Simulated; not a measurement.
# O2Fe2Cs2, PBE +U: a self-consistent calculation at fixed positions

Program: an electronic-structure code (development build), plane waves with its own PAW datasets. The cell is a known structure type with other elements put in, then strained and with its atoms displaced. It was generated, and needn't be a real material.

## Input

Lengths are in Å, energies in eV and positions fractional. Keys for the starting density, mixing and convergence are left out.

```yaml
crystal:
  lattice:
    - [5.917539, 0.07641, 0.061139]
    - [2.892462, -4.793801, 0.098344]
    - [-0.052713, 0.067338, -5.058881]
  atoms:
    - { symbol: O, position: [0.871544, 0.246585, 0.760532] }
    - { symbol: O, position: [0.120527, 0.743587, 0.247263] }
    - { symbol: Fe, position: [0.004453, 0.993387, 0.992109] }
    - { symbol: Fe, position: [0.992654, 0.005493, 0.503951] }
    - { symbol: Cs, position: [0.325528, 0.344889, 0.744738] }
    - { symbol: Cs, position: [0.662094, 0.666566, 0.246676] }
kpoints:
  mp_grid: { grid: [4, 4, 4], shift: [0.0, 0.5, 0.0] }
magnetization:
  spin_polarized: true
scf:
  occupations: { method: fermi_dirac, width: 0.1205 }
hamiltonian:
  pseudopotentials: { kind: paw }
  xc: pbe
  hubbard:
    projectors: all-electron-ortho-atomic
    sites: [{ species: Fe, l: d, u_eff: 6.63 }]
basis:
  ecutwfc: 420
```

## Result

- Free energy: -21432.1936 eV per cell, -3572.0323 eV per atom (its zero depends on the PAW datasets)
- Energy extrapolated to zero smearing: -21432.1923 eV per cell
- Valence electrons: 62
- k-points at the start of the run: 32
- Spin: collinear
- Total spin moment of the cell: about 0.0 μB

Electrons near each atom are the smooth valence density's integral over a sphere (radii in Å: O 0.95, Fe 1.40, Cs 1.40). The spheres may overlap, only waves up to 11 Å⁻¹ are summed, and the values aren't ionic charges. The spin moments are the program's own, from other spheres that don't overlap.

| Atom | Electrons | Spin moment, μB |
|---|---|---|
| O 1 | 5.85 | 0.00 |
| O 2 | 5.76 | 0.00 |
| Fe 3 | 16.55 | -2.47 |
| Fe 4 | 16.54 | 2.48 |
| Cs 5 | 6.72 | 0.00 |
| Cs 6 | 6.71 | 0.00 |

Long-wave Fourier components of the smooth valence density, as its integral over the cell times exp(-iG·r), in electrons:

| h k l | d, Å | Re | Im |
|---|---|---|---|
| 1 0 0 | 5.106 | 30.1 | 0.21 |
| 0 0 1 | 5.057 | 0.38 | 1.01 |
| 1 1 0 | 4.984 | 30.1 | 0.78 |
| 0 1 0 | 4.829 | 21.4 | 0.32 |
| 1 1 -1 | 3.608 | 0.43 | -1.64 |
| 1 0 -1 | 3.600 | 0.19 | -1.57 |
| 1 0 1 | 3.586 | 0.40 | 0.47 |
| 0 1 -1 | 3.542 | -16.6 | -0.12 |
| 1 1 1 | 3.494 | 0.41 | 0.96 |
| 0 1 1 | 3.445 | 16.2 | 1.86 |
| 2 1 0 | 2.958 | 37.1 | 1.45 |
| 1 -1 0 | 2.861 | 21.2 | 0.56 |
| 1 2 0 | 2.796 | 20.7 | -0.36 |
| 2 1 -1 | 2.577 | 0.11 | -1.50 |

This state isn't known to be the ground state.
